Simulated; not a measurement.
# La4Zn2C4, PBE: a self-consistent calculation at fixed positions

Program: an electronic-structure code (development build), plane waves with its own PAW datasets. The cell is a known structure type with other elements put in, at an estimated volume. It was generated, and needn't be a real material.

## Input

Lengths are in Å, energies in eV and positions fractional. Keys for the starting density, mixing and convergence are left out.

```yaml
crystal:
  lattice:
    - [3.710565, 0.0, 0.0]
    - [-1.855282, 3.213446, 0.0]
    - [0.0, 0.0, 16.271724]
  atoms:
    - { symbol: La, position: [0.0, 0.0, 0.39078] }
    - { symbol: La, position: [0.0, 0.0, 0.89078] }
    - { symbol: La, position: [0.0, 0.0, 0.10922] }
    - { symbol: La, position: [0.0, 0.0, 0.60922] }
    - { symbol: Zn, position: [0.6667, 0.3333, 0.25] }
    - { symbol: Zn, position: [0.3334, 0.6667, 0.75] }
    - { symbol: C, position: [0.6667, 0.3333, 0.50262] }
    - { symbol: C, position: [0.3334, 0.6667, 0.00262] }
    - { symbol: C, position: [0.6667, 0.3333, 0.99738] }
    - { symbol: C, position: [0.3333, 0.6666, 0.49738] }
kpoints:
  mp_grid: { grid: [6, 6, 2], shift: [0.0, 0.0, 0.5] }
magnetization:
  spin_polarized: false
scf:
  occupations: { method: fermi_dirac }
  lower_state_search: "off"
hamiltonian:
  pseudopotentials: { kind: paw }
  xc: pbe
basis:
  ecutwfc: 420
```

## Result

- Free energy: -32636.5227 eV per cell, -3263.6523 eV per atom (its zero depends on the PAW datasets)
- Energy extrapolated to zero smearing: -32636.4065 eV per cell
- Valence electrons: 84
- k-points at the start of the run: 36
- Spin: not polarised

Electrons near each atom are the smooth valence density's integral over a sphere (radii in Å: La 1.40, Zn 1.40, C 1.06). The spheres may overlap, only waves up to 11 Å⁻¹ are summed, and the values aren't ionic charges.

| Atom | Electrons |
|---|---|
| La 1 | 8.32 |
| La 2 | 8.32 |
| La 3 | 8.32 |
| La 4 | 8.32 |
| Zn 5 | 11.21 |
| Zn 6 | 11.21 |
| C 7 | 3.42 |
| C 8 | 3.42 |
| C 9 | 3.42 |
| C 10 | 3.42 |

Long-wave Fourier components of the smooth valence density, as its integral over the cell times exp(-iG·r), in electrons:

| h k l | d, Å | Re | Im |
|---|---|---|---|
| 0 0 2 | 8.136 | -0.30 | 0.00 |
| 0 0 4 | 4.068 | 8.91 | 0.00 |
| 0 1 0 | 3.213 | 4.05 | 0.00 |
| 1 0 0 | 3.213 | 4.04 | 0.00 |
| 1 -1 0 | 3.213 | 4.04 | 0.00 |
| 0 1 1 | 3.153 | -14.8 | 0.00 |
| 0 1 -1 | 3.153 | 14.8 | 0.00 |
| 1 0 1 | 3.153 | 14.8 | 0.00 |
| 1 0 -1 | 3.153 | -14.8 | 0.01 |
| 1 -1 1 | 3.153 | -14.8 | 0.00 |
| 1 -1 -1 | 3.153 | 14.8 | 0.00 |
| 0 1 2 | 2.989 | 6.93 | 0.00 |
| 0 1 -2 | 2.989 | 6.93 | 0.00 |
| 1 0 2 | 2.989 | 6.94 | 0.00 |

This state isn't known to be the ground state.
